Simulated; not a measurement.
# Rb2F8Au2, PBE: a self-consistent calculation at fixed positions

Program: an electronic-structure code (development build), plane waves with its own PAW datasets. The cell is strained, with displaced atoms. It was generated, and needn't be a real material.

## Input

Lengths are in Å, energies in eV and positions fractional. Keys for the starting density, mixing and convergence are left out.

```yaml
crystal:
  lattice:
    - [-0.043293, 6.265556, -0.03778]
    - [6.160684, -0.043293, -0.058272]
    - [3.114563, 3.147353, -6.020489]
  atoms:
    - { symbol: Rb, position: [0.248733, 0.247024, 0.523277] }
    - { symbol: Rb, position: [0.744009, 0.74407, 0.512091] }
    - { symbol: F, position: [0.775335, 0.26796, 0.78299] }
    - { symbol: F, position: [0.279284, 0.45188, 0.770898] }
    - { symbol: F, position: [0.463947, 0.954929, 0.766195] }
    - { symbol: F, position: [0.991645, 0.752507, 0.761311] }
    - { symbol: F, position: [0.667898, 0.519151, 0.245465] }
    - { symbol: F, position: [0.206371, 0.70777, 0.259831] }
    - { symbol: F, position: [0.04364, 0.242451, 0.241324] }
    - { symbol: F, position: [0.567916, 0.009006, 0.242525] }
    - { symbol: Au, position: [0.516309, 0.994657, 0.995335] }
    - { symbol: Au, position: [0.021395, 0.480496, 0.002068] }
kpoints:
  mp_grid: { grid: [3, 4, 3], shift: [0.5, 0.5, 0.5] }
magnetization:
  spin_polarized: false
scf:
  occupations: { method: fermi_dirac }
  lower_state_search: "off"
hamiltonian:
  pseudopotentials: { kind: paw }
  xc: pbe
basis:
  ecutwfc: 420
```

## Result

- Free energy: -39298.1633 eV per cell, -3274.8469 eV per atom (its zero depends on the PAW datasets)
- Energy extrapolated to zero smearing: -39298.1632 eV per cell
- Valence electrons: 112
- k-points at the start of the run: 18
- Spin: not polarised

Electrons near each atom are the smooth valence density's integral over a sphere (radii in Å: Rb 1.40, F 0.96, Au 1.40). The spheres may overlap, only waves up to 11 Å⁻¹ are summed, and the values aren't ionic charges.

| Atom | Electrons |
|---|---|
| Rb 1 | 7.49 |
| Rb 2 | 7.47 |
| F 3 | 6.72 |
| F 4 | 6.71 |
| F 5 | 6.66 |
| F 6 | 6.68 |
| F 7 | 6.59 |
| F 8 | 6.62 |
| F 9 | 6.75 |
| F 10 | 6.63 |
| Au 11 | 17.98 |
| Au 12 | 18.21 |

Long-wave Fourier components of the smooth valence density, as its integral over the cell times exp(-iG·r), in electrons:

| h k l | d, Å | Re | Im |
|---|---|---|---|
| 0 0 1 | 5.971 | 22.4 | 1.49 |
| 1 0 1 | 5.576 | 1.82 | 0.93 |
| 1 0 0 | 5.520 | -1.41 | -1.27 |
| 0 1 1 | 5.517 | 0.73 | -1.59 |
| 0 1 0 | 5.433 | -2.01 | -1.20 |
| 1 -1 0 | 4.423 | -32.3 | 8.62 |
| 1 1 1 | 4.362 | -30.8 | -1.13 |
| 1 -1 -1 | 3.563 | -39.8 | 7.32 |
| 1 1 2 | 3.559 | -38.2 | 2.70 |
| 1 -1 1 | 3.546 | -33.6 | 4.21 |
| 1 1 0 | 3.486 | -35.2 | 2.37 |
| 1 0 2 | 3.379 | 0.46 | -0.39 |
| 0 1 2 | 3.373 | 1.14 | -1.49 |
| 1 0 -1 | 3.341 | -1.75 | -0.07 |

This state isn't known to be the ground state.
